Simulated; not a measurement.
# Hg3Sc, HSE06: a self-consistent calculation at fixed positions

Program: an electronic-structure code (development build), plane waves with its own PAW datasets. The cell is a known structure type with other elements put in, at an estimated volume. It was generated, and needn't be a real material.

## Input

Lengths are in Å, energies in eV and positions fractional. Keys for the starting density, mixing and convergence are left out.

```yaml
crystal:
  lattice:
    - [4.411662, 0.0, 0.0]
    - [0.0, 4.411662, 0.0]
    - [0.0, 0.0, 4.411662]
  atoms:
    - { symbol: Hg, position: [0.0, 0.5, 0.5] }
    - { symbol: Hg, position: [0.5, 0.0, 0.5] }
    - { symbol: Hg, position: [0.5, 0.5, 0.0] }
    - { symbol: Sc, position: [0.0, 0.0, 0.0] }
kpoints:
  mp_grid: { grid: [3, 3, 3], shift: [0, 0, 0] }
magnetization:
  spin_polarized: false
scf:
  occupations: { method: fermi_dirac }
hamiltonian:
  pseudopotentials: { kind: paw }
  xc: hse06
basis:
  ecutwfc: 420
```

## Result

The hybrid ran on the mesh above. Its free energy and density were then corrected to a 4×4×4 mesh, by adding the change that a PBE run showed between the two meshes.

- Free energy: -43587.2619 eV per cell, -10896.8155 eV per atom (its zero depends on the PAW datasets)
- Valence electrons: 71
- k-points at the start of the run: 4
- Spin: not polarised

Electrons near each atom are the smooth valence density's integral over a sphere (radii in Å: Hg 1.40, Sc 1.40). The spheres may overlap, only waves up to 11 Å⁻¹ are summed, and the values aren't ionic charges.

| Atom | Electrons |
|---|---|
| Hg 1 | 18.66 |
| Hg 2 | 18.66 |
| Hg 3 | 18.66 |
| Sc 4 | 9.32 |

Long-wave Fourier components of the smooth valence density, as the integral over the cell of the density times exp(-iG·r), in electrons:

| h k l | d, Å | Re | Im |
|---|---|---|---|
| 0 0 1 | 4.412 | -7.79 | 0.00 |
| 0 1 0 | 4.412 | -7.79 | 0.00 |
| 1 0 0 | 4.412 | -7.79 | 0.00 |
| 0 1 1 | 3.119 | -6.55 | 0.00 |
| 0 1 -1 | 3.119 | -6.55 | 0.00 |
| 1 0 1 | 3.119 | -6.55 | 0.00 |
| 1 0 -1 | 3.119 | -6.55 | 0.00 |
| 1 1 0 | 3.119 | -6.55 | 0.00 |
| 1 -1 0 | 3.119 | -6.55 | 0.00 |
| 1 1 1 | 2.547 | 37.4 | 0.00 |
| 1 1 -1 | 2.547 | 37.4 | 0.00 |
| 1 -1 1 | 2.547 | 37.4 | 0.00 |
| 1 -1 -1 | 2.547 | 37.4 | 0.00 |
| 0 0 2 | 2.206 | 31.4 | 0.00 |

This state isn't known to be the ground state.
